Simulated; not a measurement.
# O4I2Bi2V2, r2SCAN with spin-orbit coupling: a self-consistent calculation at fixed positions

Program: an electronic-structure code (development build), plane waves with its own PAW datasets. The cell is a known structure type with other elements put in, at an estimated volume. It was generated, and needn't be a real material.

## Input

Lengths are in Å, energies in eV and positions fractional. Keys for the starting density, mixing and convergence are left out.

```yaml
crystal:
  lattice:
    - [5.57253, 0.0, 0.0]
    - [2.786265, -6.458726, 0.0]
    - [0.0, 0.0, -5.362496]
  atoms:
    - { symbol: O, position: [0.251, 0.0, 0.0] }
    - { symbol: O, position: [0.749, 0.0, 0.5] }
    - { symbol: O, position: [0.749, 0.0, 0.0] }
    - { symbol: O, position: [0.251, 0.0, 0.5] }
    - { symbol: I, position: [0.748, 0.504, 0.75] }
    - { symbol: I, position: [0.252, 0.496, 0.25] }
    - { symbol: Bi, position: [0.0689, 0.8622, 0.75] }
    - { symbol: Bi, position: [0.9311, 0.1378, 0.25] }
    - { symbol: V, position: [0.3971, 0.2058, 0.75] }
    - { symbol: V, position: [0.6029, 0.7942, 0.25] }
kpoints:
  mp_grid: { grid: [4, 3, 4], shift: [0.5, 0.5, 0.5] }
magnetization:
  noncollinear: true
  spin_orbit: true
scf:
  occupations: { method: fermi_dirac, width: 0.0802 }
hamiltonian:
  pseudopotentials: { kind: paw_fr }
  xc: r2scan
basis:
  ecutwfc: 500
```

## Result

- Free energy: -47888.5280 eV per cell, -4788.8528 eV per atom (its zero depends on the PAW datasets)
- Energy extrapolated to zero smearing: -47888.3864 eV per cell
- Valence electrons: 114
- k-points at the start of the run: 12
- Spin: spinor wavefunctions, with every site's spin moment under 0.01 μB

Electrons near each atom are the smooth valence density's integral over a sphere (radii in Å: O 0.95, I 1.40, Bi 1.40, V 1.40). The spheres may overlap, only waves up to 11 Å⁻¹ are summed, and the values aren't ionic charges.

| Atom | Electrons |
|---|---|
| O 1 | 5.72 |
| O 2 | 5.72 |
| O 3 | 5.72 |
| O 4 | 5.72 |
| I 5 | 15.12 |
| I 6 | 15.12 |
| Bi 7 | 13.04 |
| Bi 8 | 13.04 |
| V 9 | 11.56 |
| V 10 | 11.56 |

Long-wave Fourier components of the smooth valence density, as its integral over the cell times exp(-iG·r), in electrons:

| h k l | d, Å | Re | Im |
|---|---|---|---|
| 0 1 0 | 6.459 | 15.5 | 0.00 |
| 1 0 0 | 5.117 | 3.20 | 0.00 |
| 1 1 0 | 5.117 | 3.20 | 0.00 |
| 0 1 1 | 4.126 | 2.63 | 0.00 |
| 0 1 -1 | 4.126 | -2.63 | 0.00 |
| 1 0 1 | 3.702 | -4.34 | 0.00 |
| 1 0 -1 | 3.702 | 4.34 | 0.00 |
| 1 1 1 | 3.702 | 4.34 | 0.00 |
| 1 1 -1 | 3.702 | -4.34 | 0.00 |
| 1 2 0 | 3.407 | 11.6 | 0.00 |
| 1 -1 0 | 3.407 | 11.6 | 0.00 |
| 0 2 0 | 3.229 | 22.8 | 0.00 |
| 1 2 1 | 2.876 | -49.0 | 0.00 |
| 1 2 -1 | 2.876 | 49.0 | 0.00 |

A later search on this cell and these settings reached a lower state, so the state above isn't the ground state.
